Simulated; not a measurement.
# Na2Mn2Br6, a composed functional: a self-consistent calculation at fixed positions

Program: an electronic-structure code (development build), plane waves with its own PAW datasets. The cell is a known structure type with other elements put in, at an estimated volume. It was generated, and needn't be a real material.

## Input

Lengths are in Å, energies in eV and positions fractional. Keys for the starting density, mixing and convergence are left out.

```yaml
crystal:
  lattice:
    - [6.750747, 0.0, 0.0]
    - [-3.375373, 5.846325, 0.0]
    - [-3.375373, 1.948775, 6.359488]
  atoms:
    - { symbol: Na, position: [0.1449, 0.8551, 0.4347] }
    - { symbol: Na, position: [0.8551, 0.1449, 0.5653] }
    - { symbol: Mn, position: [0.3407, 0.6593, 0.0221] }
    - { symbol: Mn, position: [0.6593, 0.3407, 0.9779] }
    - { symbol: Br, position: [0.449, 0.9328, 0.2331] }
    - { symbol: Br, position: [0.0672, 0.2831, 0.2331] }
    - { symbol: Br, position: [0.7169, 0.551, 0.2331] }
    - { symbol: Br, position: [0.551, 0.0672, 0.7669] }
    - { symbol: Br, position: [0.9328, 0.7169, 0.7669] }
    - { symbol: Br, position: [0.2831, 0.449, 0.7669] }
kpoints:
  mp_grid: { grid: [2, 2, 2], shift: [0, 0, 0] }
magnetization:
  spin_polarized: false
scf:
  occupations: { method: fermi_dirac, width: 0.1359 }
hamiltonian:
  pseudopotentials: { kind: paw }
  xc: { preset: r2scan0, exx: 0.19 }
basis:
  ecutwfc: 500
```

## Result

The hybrid ran on the mesh above. Its free energy and density were then corrected to a 3×3×3 mesh, by adding the change that an r2SCAN run showed between the two meshes.

- Free energy: -27542.6293 eV per cell, -2754.2629 eV per atom (its zero depends on the PAW datasets)
- Valence electrons: 90
- k-points at the start of the run: 4
- Spin: not polarised

Electrons near each atom are the smooth valence density's integral over a sphere (radii in Å: Na 1.40, Mn 1.40, Br 1.40). The spheres may overlap, only waves up to 11 Å⁻¹ are summed, and the values aren't ionic charges.

| Atom | Electrons |
|---|---|
| Na 1 | 8.29 |
| Na 2 | 8.29 |
| Mn 3 | 14.07 |
| Mn 4 | 14.07 |
| Br 5 | 6.15 |
| Br 6 | 6.15 |
| Br 7 | 6.15 |
| Br 8 | 6.15 |
| Br 9 | 6.15 |
| Br 10 | 6.15 |

Long-wave Fourier components of the smooth valence density, as its integral over the cell times exp(-iG·r), in electrons:

| h k l | d, Å | Re | Im |
|---|---|---|---|
| 0 0 1 | 6.359 | 15.6 | 0.00 |
| 1 0 0 | 5.590 | -7.13 | 0.00 |
| 0 1 0 | 5.590 | -7.13 | 0.00 |
| 1 -1 -1 | 5.590 | -7.13 | 0.00 |
| 0 1 1 | 4.985 | -17.3 | 0.00 |
| 1 0 -1 | 4.985 | -17.3 | 0.00 |
| 1 -1 0 | 4.985 | -17.3 | 0.00 |
| 1 0 1 | 3.696 | -25.6 | 0.00 |
| 0 1 -1 | 3.696 | -25.6 | 0.00 |
| 1 -1 -2 | 3.696 | -25.6 | 0.00 |
| 2 -1 -1 | 3.375 | 25.9 | 0.00 |
| 1 1 0 | 3.375 | 25.9 | 0.00 |
| 1 -2 -1 | 3.375 | 25.9 | 0.00 |
| 1 0 -2 | 3.195 | -7.15 | 0.00 |

This state isn't known to be the ground state.
